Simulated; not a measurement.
# NbO3K, PBE with spin-orbit coupling: a self-consistent calculation at fixed positions

Program: an electronic-structure code (development build), plane waves with its own PAW datasets. The cell is strained, with displaced atoms. It was generated, and needn't be a real material.

## Input

Lengths are in Å, energies in eV and positions fractional. Keys for the starting density, mixing and convergence are left out.

```yaml
crystal:
  lattice:
    - [3.966956, -0.011247, -0.038751]
    - [-0.011247, 4.063918, -0.05069]
    - [-0.039401, -0.05154, 4.096152]
  atoms:
    - { symbol: Nb, position: [0.499958, 0.513412, 0.509034], spin: 1, spin_axis: [-0.00962, -0.01258, 0.99987] }
    - { symbol: O, position: [0.513899, 0.514765, 0.035976] }
    - { symbol: K, position: [0.016003, 0.004575, 0.003212] }
    - { symbol: O, position: [0.491764, 0.995253, 0.511996] }
    - { symbol: O, position: [0.003618, 0.49749, 0.562479] }
kpoints:
  mp_grid: { grid: [5, 5, 5], shift: [0.0, 0.5, 0.5] }
magnetization:
  noncollinear: true
  spin_orbit: true
scf:
  occupations: { method: fermi_dirac, width: 0.0418 }
hamiltonian:
  pseudopotentials: { kind: paw_fr }
  xc: pbe
basis:
  ecutwfc: 420
```

## Result

- Free energy: -7798.4877 eV per cell, -1559.6975 eV per atom (its zero depends on the PAW datasets)
- Energy extrapolated to zero smearing: -7798.4877 eV per cell
- Valence electrons: 40
- k-points at the start of the run: 125
- Spin: spinor wavefunctions, with every site's spin moment under 0.01 μB

Electrons near each atom are the smooth valence density's integral over a sphere (radii in Å: Nb 1.40, O 0.95, K 1.40). The spheres may overlap, only waves up to 11 Å⁻¹ are summed, and the values aren't ionic charges.

| Atom | Electrons |
|---|---|
| Nb 1 | 11.83 |
| O 2 | 5.71 |
| K 3 | 7.92 |
| O 4 | 5.72 |
| O 5 | 5.75 |

Long-wave Fourier components of the smooth valence density, as the integral over the cell of the density times exp(-iG·r), in electrons:

| h k l | d, Å | Re | Im |
|---|---|---|---|
| 0 0 1 | 4.095 | -7.16 | 1.56 |
| 0 1 0 | 4.063 | -7.37 | 1.11 |
| 1 0 0 | 3.966 | -7.33 | -0.57 |
| 0 1 -1 | 2.921 | 6.59 | 0.43 |
| 1 0 -1 | 2.877 | 7.04 | -1.70 |
| 0 1 1 | 2.849 | 6.54 | -1.14 |
| 1 -1 0 | 2.847 | 6.63 | 0.30 |
| 1 1 0 | 2.830 | 6.50 | -2.26 |
| 1 0 1 | 2.821 | 7.14 | 2.10 |
| 1 1 -1 | 2.363 | 9.73 | 1.90 |
| 1 -1 1 | 2.341 | 9.53 | -3.06 |
| 1 -1 -1 | 2.333 | 9.64 | 1.59 |
| 1 1 1 | 2.294 | 9.19 | -2.69 |
| 0 0 2 | 2.047 | 15.1 | -4.67 |

This state isn't known to be the ground state.
